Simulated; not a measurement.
# EuO3, r2SCAN: a self-consistent calculation at fixed positions

Program: an electronic-structure code (development build), plane waves with its own PAW datasets. The system is an isolated atom, molecule or cluster in a periodic box.

## Input

Lengths are in Å, energies in eV and positions fractional. Keys for the starting density, mixing and convergence are left out.

```yaml
crystal:
  lattice:
    - [15.708282, 0.0, 0.0]
    - [0.0, 15.128436, 0.0]
    - [0.0, 0.0, 13.845119]
  atoms:
    - { symbol: Eu, position: [0.504463303, 0.488151978, 0.517117424], spin: 7 }
    - { symbol: O, position: [0.378144127, 0.457273207, 0.57096833] }
    - { symbol: O, position: [0.531827432, 0.607362278, 0.42903167] }
    - { symbol: O, position: [0.621855873, 0.392637722, 0.550031592] }
kpoints:
  mp_grid: { grid: [1, 1, 1], shift: [0.0, 0.0, 0.0] }
magnetization:
  spin_polarized: true
scf:
  occupations: { method: fermi_dirac }
hamiltonian:
  pseudopotentials: { kind: paw }
  xc: r2scan
basis:
  ecutwfc: 500
```

## Result

- Free energy: -10478.0021 eV per cell, -2619.5005 eV per atom (its zero depends on the PAW datasets)
- Energy extrapolated to zero smearing: -10477.9346 eV per cell
- Valence electrons: 35
- k-points at the start of the run: 1
- Spin: collinear
- Total spin moment of the cell: about 3.0 μB

Electrons near each atom are the smooth valence density's integral over a sphere (radii in Å: Eu 1.40, O 0.95). The spheres may overlap, only waves up to 11 Å⁻¹ are summed, and the values aren't ionic charges. The spin moments are the program's own, from other spheres that don't overlap.

| Atom | Electrons | Spin moment, μB |
|---|---|---|
| Eu 1 | 14.82 | 6.13 |
| O 2 | 5.37 | -0.97 |
| O 3 | 5.35 | -1.00 |
| O 4 | 5.29 | -1.16 |

Long-wave Fourier components of the smooth valence density, as its integral over the cell times exp(-iG·r), in electrons:

| h k l | d, Å | Re | Im |
|---|---|---|---|
| 1 0 0 | 15.708 | -30.7 | 1.67 |
| 0 1 0 | 15.128 | -31.3 | -2.81 |
| 0 0 1 | 13.845 | -32.6 | 3.59 |
| 1 1 0 | 10.897 | 28.4 | 0.71 |
| 1 -1 0 | 10.897 | 26.9 | -1.84 |
| 1 0 1 | 10.387 | 29.7 | -4.01 |
| 1 0 -1 | 10.387 | 27.7 | 0.55 |
| 0 1 1 | 10.214 | 33.0 | -0.82 |
| 0 1 -1 | 10.214 | 25.5 | 6.39 |
| 1 1 1 | 8.563 | -30.9 | 2.45 |
| 1 1 -1 | 8.563 | -22.5 | -3.78 |
| 1 -1 1 | 8.563 | -23.1 | 3.85 |
| 1 -1 -1 | 8.563 | -27.1 | 0.29 |
| 2 0 0 | 7.854 | 20.5 | -3.17 |

This state isn't known to be the ground state.
